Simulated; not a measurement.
# GeSnCaZn2, ωPBEh: a self-consistent calculation at fixed positions

Program: an electronic-structure code (development build), plane waves with its own PAW datasets. The cell is a crystal's, with a point defect. It was generated, and needn't be a real material.

## Input

Lengths are in Å, energies in eV and positions fractional. Keys for the starting density, mixing and convergence are left out.

```yaml
crystal:
  lattice:
    - [-0.006557, 4.378326, 0.024107]
    - [4.602522, -0.006557, -0.046483]
    - [2.35788, 2.154821, -5.486065]
  atoms:
    - { symbol: Ge, position: [0.373042, 0.369517, 0.233947] }
    - { symbol: Sn, position: [0.602916, 0.623945, 0.773575] }
    - { symbol: Ca, position: [0.012112, 0.978995, 0.996221] }
    - { symbol: Zn, position: [0.758202, 0.23252, 0.510638] }
    - { symbol: Zn, position: [0.272304, 0.764354, 0.497283] }
kpoints:
  mp_grid: { grid: [3, 3, 2], shift: [0, 0, 0] }
magnetization:
  spin_polarized: false
scf:
  occupations: { method: methfessel_paxton, width: 0.2625 }
hamiltonian:
  pseudopotentials: { kind: paw }
  xc: wpbeh
basis:
  ecutwfc: 420
```

## Result

The hybrid ran on the mesh above. Its free energy and density were then corrected to a 5×4×4 mesh, by adding the change that a PBE run showed between the two meshes.

- Free energy: -18778.7228 eV per cell, -3755.7446 eV per atom (its zero depends on the PAW datasets)
- Valence electrons: 62
- k-points at the start of the run: 10
- Spin: not polarised

Electrons near each atom are the smooth valence density's integral over a sphere (radii in Å: Ge 1.40, Sn 1.40, Ca 1.40, Zn 1.40). The spheres may overlap, only waves up to 11 Å⁻¹ are summed, and the values aren't ionic charges.

| Atom | Electrons |
|---|---|
| Ge 1 | 12.98 |
| Sn 2 | 12.50 |
| Ca 3 | 8.30 |
| Zn 4 | 11.23 |
| Zn 5 | 11.25 |

Long-wave Fourier components of the smooth valence density, as its integral over the cell times exp(-iG·r), in electrons:

| h k l | d, Å | Re | Im |
|---|---|---|---|
| 0 0 1 | 5.474 | -10.3 | -0.04 |
| 0 1 1 | 4.274 | -11.7 | 1.79 |
| 0 1 0 | 4.211 | -6.26 | -0.09 |
| 1 0 0 | 4.081 | -10.0 | -2.36 |
| 1 0 1 | 4.050 | -9.16 | -0.49 |
| 1 -1 0 | 3.176 | 6.76 | 1.54 |
| 1 1 1 | 3.168 | 6.89 | 3.83 |
| 0 1 2 | 2.889 | 14.3 | 2.10 |
| 0 1 -1 | 2.830 | 13.7 | -0.30 |
| 1 0 -1 | 2.819 | 16.4 | -1.00 |
| 1 0 2 | 2.788 | 15.4 | 1.38 |
| 1 -1 -1 | 2.775 | 24.4 | -0.63 |
| 1 1 2 | 2.749 | 24.4 | -3.10 |
| 0 0 2 | 2.737 | 4.76 | -0.23 |

This state isn't known to be the ground state.
